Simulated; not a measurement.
# Pd6Cl12, PBE: a self-consistent calculation at fixed positions

Program: an electronic-structure code (development build), plane waves with its own PAW datasets. The cell is a slab in vacuum. It was generated, and needn't be a real material.

## Input

Lengths are in Å, energies in eV and positions fractional. Keys for the starting density, mixing and convergence are left out.

```yaml
crystal:
  lattice:
    - [5.095412, 0.0, 0.0]
    - [-0.304806, -10.945255, 0.0]
    - [0.0, 0.0, 22.08421924]
  atoms:
    - { symbol: Pd, position: [0.7985, 0.01578, 0.39822746] }
    - { symbol: Pd, position: [0.290134, 0.020581, 0.50420178] }
    - { symbol: Pd, position: [0.851757, 0.037539, 0.61337567] }
    - { symbol: Pd, position: [0.287555, 0.503471, 0.39145488] }
    - { symbol: Pd, position: [0.887246, 0.517861, 0.5057263] }
    - { symbol: Pd, position: [0.415142, 0.536543, 0.61047052] }
    - { symbol: Cl, position: [0.076969, 0.135931, 0.35430257] }
    - { symbol: Cl, position: [0.678937, 0.133602, 0.46594247] }
    - { symbol: Cl, position: [0.20526, 0.159541, 0.57522032] }
    - { symbol: Cl, position: [0.918918, 0.631671, 0.42737543] }
    - { symbol: Cl, position: [0.518474, 0.670485, 0.54490464] }
    - { symbol: Cl, position: [0.056026, 0.678358, 0.64486156] }
    - { symbol: Cl, position: [0.612903, 0.352945, 0.35617225] }
    - { symbol: Cl, position: [0.189506, 0.383339, 0.45576073] }
    - { symbol: Cl, position: [0.735978, 0.389524, 0.57280339] }
    - { symbol: Cl, position: [0.4453, 0.880115, 0.42583678] }
    - { symbol: Cl, position: [0.003415, 0.884897, 0.54742637] }
    - { symbol: Cl, position: [0.589591, 0.893886, 0.64569743] }
kpoints:
  mp_grid: { grid: [4, 2, 1], shift: [0.5, 0.5, 0.0] }
magnetization:
  spin_polarized: false
scf:
  occupations: { method: fermi_dirac }
hamiltonian:
  pseudopotentials: { kind: paw }
  xc: pbe
basis:
  ecutwfc: 420
```

## Result

- Free energy: -54791.2639 eV per cell, -3043.9591 eV per atom (its zero depends on the PAW datasets)
- Energy extrapolated to zero smearing: -54791.1680 eV per cell
- Valence electrons: 192
- k-points at the start of the run: 4
- Spin: not polarised

Electrons near each atom are the smooth valence density's integral over a sphere (radii in Å: Pd 1.40, Cl 1.28). The spheres may overlap, only waves up to 11 Å⁻¹ are summed, and the values aren't ionic charges.

| Atom | Electrons |
|---|---|
| Pd 1 | 17.56 |
| Pd 2 | 17.33 |
| Pd 3 | 17.27 |
| Pd 4 | 17.39 |
| Pd 5 | 17.48 |
| Pd 6 | 17.19 |
| Cl 7 | 6.26 |
| Cl 8 | 6.36 |
| Cl 9 | 6.29 |
| Cl 10 | 6.33 |
| Cl 11 | 6.26 |
| Cl 12 | 6.06 |
| Cl 13 | 6.07 |
| Cl 14 | 6.47 |
| Cl 15 | 6.31 |
| Cl 16 | 6.19 |
| Cl 17 | 6.21 |
| Cl 18 | 6.23 |

Long-wave Fourier components of the smooth valence density, as its integral over the cell times exp(-iG·r), in electrons:

| h k l | d, Å | Re | Im |
|---|---|---|---|
| 0 0 1 | 22.084 | -159 | 2.95 |
| 0 0 2 | 11.042 | 80.9 | -3.85 |
| 0 1 0 | 10.945 | 2.70 | -1.51 |
| 0 1 1 | 9.807 | -15.4 | 3.58 |
| 0 1 -1 | 9.807 | 11.6 | -1.19 |
| 0 1 2 | 7.774 | 15.4 | -2.80 |
| 0 1 -2 | 7.774 | -14.7 | 1.95 |
| 0 0 3 | 7.361 | -1.57 | 2.30 |
| 0 1 3 | 6.108 | -3.52 | -0.62 |
| 0 1 -3 | 6.108 | 4.53 | 0.04 |
| 0 0 4 | 5.521 | -41.3 | 0.09 |
| 0 2 0 | 5.473 | 80.1 | -22.8 |
| 0 2 1 | 5.312 | -62.6 | 18.0 |
| 0 2 -1 | 5.312 | -74.5 | 20.2 |

This state isn't known to be the ground state.
